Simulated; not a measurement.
# Na2N2O6, RPBE: a self-consistent calculation at fixed positions

Program: an electronic-structure code (development build), plane waves with its own PAW datasets. The cell is disordered. It was generated, and needn't be a real material.

## Input

Lengths are in Å, energies in eV and positions fractional. Keys for the starting density, mixing and convergence are left out.

```yaml
crystal:
  lattice:
    - [4.6216, -1.319184, 0.072921]
    - [0.602202, 6.600209, 0.457508]
    - [0.700306, 0.122666, 4.69426]
  atoms:
    - { symbol: Na, position: [0.857047, 0.074508, 0.516061] }
    - { symbol: Na, position: [0.888501, 0.560922, 0.733063] }
    - { symbol: "N", position: [0.162408, 0.099538, 0.969028] }
    - { symbol: "N", position: [0.182393, 0.685251, 0.171652] }
    - { symbol: O, position: [0.564603, 0.348262, 0.23756] }
    - { symbol: O, position: [0.46678, 0.705738, 0.48709] }
    - { symbol: O, position: [0.381926, 0.326363, 0.649813] }
    - { symbol: O, position: [0.193686, 0.38584, 0.109757] }
    - { symbol: O, position: [0.324392, 0.872635, 0.787886] }
    - { symbol: O, position: [0.359376, 0.962041, 0.291359] }
kpoints:
  mp_grid: { grid: [4, 3, 4], shift: [0.0, 0.0, 0.0] }
magnetization:
  spin_polarized: false
scf:
  occupations: { method: fermi_dirac }
  lower_state_search: "off"
hamiltonian:
  pseudopotentials: { kind: paw }
  xc: rpbe
basis:
  ecutwfc: 420
```

## Result

- Free energy: -7137.4470 eV per cell, -713.7447 eV per atom (its zero depends on the PAW datasets)
- Energy extrapolated to zero smearing: -7137.3239 eV per cell
- Valence electrons: 64
- k-points at the start of the run: 26
- Spin: not polarised

Electrons near each atom are the smooth valence density's integral over a sphere (radii in Å: Na 1.40, N 1.02, O 0.95). The spheres may overlap, only waves up to 11 Å⁻¹ are summed, and the values aren't ionic charges.

| Atom | Electrons |
|---|---|
| Na 1 | 8.12 |
| Na 2 | 8.12 |
| N 3 | 4.14 |
| N 4 | 4.09 |
| O 5 | 5.18 |
| O 6 | 5.21 |
| O 7 | 5.19 |
| O 8 | 5.21 |
| O 9 | 5.22 |
| O 10 | 5.20 |

Long-wave Fourier components of the smooth valence density, as its integral over the cell times exp(-iG·r), in electrons:

| h k l | d, Å | Re | Im |
|---|---|---|---|
| 0 1 0 | 6.466 | -0.65 | -1.63 |
| 1 0 0 | 4.653 | -3.39 | -12.6 |
| 0 0 1 | 4.649 | -6.39 | 0.71 |
| 1 -1 0 | 4.205 | -3.13 | -2.31 |
| 0 1 1 | 4.050 | -7.59 | -4.03 |
| 1 0 1 | 3.617 | 0.38 | -4.40 |
| 0 1 -1 | 3.549 | -0.83 | 0.11 |
| 1 1 0 | 3.457 | 2.17 | -3.72 |
| 0 2 0 | 3.233 | 4.46 | 0.61 |
| 1 -1 1 | 3.227 | 2.82 | -6.34 |
| 1 1 1 | 3.091 | -3.26 | -8.06 |
| 1 0 -1 | 3.036 | 9.39 | -16.1 |
| 1 -1 -1 | 3.020 | -5.23 | -8.37 |
| 1 -2 0 | 2.952 | -1.95 | 20.7 |

This state isn't known to be the ground state.
